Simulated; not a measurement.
# LaO6Ba2Ru, PBE: a self-consistent calculation at fixed positions

Program: an electronic-structure code (development build), plane waves with its own PAW datasets. The cell is strained, with displaced atoms. It was generated, and needn't be a real material.

## Input

Lengths are in Å, energies in eV and positions fractional. Keys for the starting density, mixing and convergence are left out.

```yaml
crystal:
  lattice:
    - [2.8963, 2.872791, 4.069729]
    - [2.888097, -2.977757, 4.166399]
    - [5.877122, 0.011238, -0.031672]
  atoms:
    - { symbol: La, position: [0.510039, 0.486962, 0.005441] }
    - { symbol: O, position: [0.212982, 0.733775, 0.288599] }
    - { symbol: O, position: [0.797577, 0.268771, 0.685818] }
    - { symbol: O, position: [0.811783, 0.245578, 0.237821] }
    - { symbol: O, position: [0.224771, 0.743344, 0.766686] }
    - { symbol: Ba, position: [0.752698, 0.744198, 0.237104] }
    - { symbol: Ba, position: [0.249138, 0.259315, 0.745424] }
    - { symbol: Ru, position: [0.990144, 0.981209, 0.498706] }
    - { symbol: O, position: [0.265482, 0.18785, 0.260718] }
    - { symbol: O, position: [0.729477, 0.819424, 0.702718] }
kpoints:
  mp_grid: { grid: [4, 4, 4], shift: [0.0, 0.0, 0.0] }
magnetization:
  spin_polarized: false
scf:
  occupations: { method: fermi_dirac }
  lower_state_search: "off"
hamiltonian:
  pseudopotentials: { kind: paw }
  xc: pbe
basis:
  ecutwfc: 420
```

## Result

- Free energy: -27439.3926 eV per cell, -2743.9393 eV per atom (its zero depends on the PAW datasets)
- Energy extrapolated to zero smearing: -27439.2668 eV per cell
- Valence electrons: 83
- k-points at the start of the run: 36
- Spin: not polarised

Electrons near each atom are the smooth valence density's integral over a sphere (radii in Å: La 1.40, O 0.95, Ba 1.40, Ru 1.40). The spheres may overlap, only waves up to 11 Å⁻¹ are summed, and the values aren't ionic charges.

| Atom | Electrons |
|---|---|
| La 1 | 8.76 |
| O 2 | 5.75 |
| O 3 | 5.69 |
| O 4 | 5.76 |
| O 5 | 5.68 |
| Ba 6 | 7.42 |
| Ba 7 | 7.41 |
| Ru 8 | 16.31 |
| O 9 | 5.70 |
| O 10 | 5.81 |

Long-wave Fourier components of the smooth valence density, as the integral over the cell of the density times exp(-iG·r), in electrons:

| h k l | d, Å | Re | Im |
|---|---|---|---|
| 0 1 0 | 4.844 | 7.89 | 0.75 |
| 0 0 1 | 4.827 | -9.56 | -0.86 |
| 1 1 1 | 4.752 | -8.75 | -2.25 |
| 1 0 0 | 4.707 | 10.1 | 0.67 |
| 1 0 1 | 4.151 | -17.3 | -2.79 |
| 0 1 1 | 4.139 | -17.5 | -1.73 |
| 1 1 0 | 4.132 | 16.9 | 1.26 |
| 0 1 -1 | 2.979 | -11.9 | -0.92 |
| 1 2 1 | 2.939 | -11.7 | -1.78 |
| 1 1 2 | 2.938 | 10.9 | 4.11 |
| 1 -1 0 | 2.924 | 10.0 | 0.71 |
| 1 0 -1 | 2.910 | -11.6 | -0.89 |
| 2 1 1 | 2.881 | -10.9 | -2.75 |
| 1 0 2 | 2.526 | 10.9 | 2.39 |

This state isn't known to be the ground state.
